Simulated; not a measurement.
# Ag2Sb2Ba2, PBE: a self-consistent calculation at fixed positions

Program: an electronic-structure code (development build), plane waves with its own PAW datasets. The cell is strained, with displaced atoms. It was generated, and needn't be a real material.

## Input

Lengths are in Å, energies in eV and positions fractional. Keys for the starting density, mixing and convergence are left out.

```yaml
crystal:
  lattice:
    - [2.433565, 4.235649, -0.009895]
    - [-2.470615, 4.25704, 0.008907]
    - [-0.035672, -0.001081, 9.224364]
  atoms:
    - { symbol: Ag, position: [0.016599, 0.954759, 0.00702] }
    - { symbol: Ag, position: [0.978537, 0.020253, 0.48317] }
    - { symbol: Sb, position: [0.330738, 0.350526, 0.752423] }
    - { symbol: Sb, position: [0.647034, 0.666972, 0.2522] }
    - { symbol: Ba, position: [0.32656, 0.348069, 0.262003] }
    - { symbol: Ba, position: [0.650015, 0.661322, 0.741476] }
kpoints:
  mp_grid: { grid: [4, 4, 2], shift: [0.5, 0.0, 0.5] }
magnetization:
  spin_polarized: false
scf:
  occupations: { method: fermi_dirac, width: 0.0644 }
  lower_state_search: "off"
hamiltonian:
  pseudopotentials: { kind: paw }
  xc: pbe
basis:
  ecutwfc: 420
```

## Result

- Free energy: -40046.3354 eV per cell, -6674.3892 eV per atom (its zero depends on the PAW datasets)
- Energy extrapolated to zero smearing: -40046.3230 eV per cell
- Valence electrons: 88
- k-points at the start of the run: 16
- Spin: not polarised

Electrons near each atom are the smooth valence density's integral over a sphere (radii in Å: Ag 1.40, Sb 1.40, Ba 1.40). The spheres may overlap, only waves up to 11 Å⁻¹ are summed, and the values aren't ionic charges.

| Atom | Electrons |
|---|---|
| Ag 1 | 17.85 |
| Ag 2 | 17.88 |
| Sb 3 | 13.30 |
| Sb 4 | 13.29 |
| Ba 5 | 7.61 |
| Ba 6 | 7.61 |

Long-wave Fourier components of the smooth valence density, as the integral over the cell of the density times exp(-iG·r), in electrons:

| h k l | d, Å | Re | Im |
|---|---|---|---|
| 0 0 1 | 9.224 | -1.03 | -2.70 |
| 0 0 2 | 4.612 | -4.51 | 2.88 |
| 0 1 0 | 4.263 | 11.5 | 3.20 |
| 1 1 0 | 4.246 | 16.7 | 2.54 |
| 1 0 0 | 4.231 | 12.4 | -0.83 |
| 0 1 1 | 3.879 | 9.51 | 2.90 |
| 0 1 -1 | 3.860 | -9.64 | 8.70 |
| 1 1 -1 | 3.858 | 10.5 | 4.80 |
| 1 1 1 | 3.857 | -10.3 | 0.62 |
| 1 0 -1 | 3.856 | -9.12 | -2.08 |
| 1 0 1 | 3.836 | 10.0 | -5.18 |
| 0 1 2 | 3.141 | 40.7 | 2.58 |
| 1 0 -2 | 3.128 | 39.0 | 0.08 |
| 1 1 -2 | 3.124 | 36.6 | 1.40 |

This state isn't known to be the ground state.
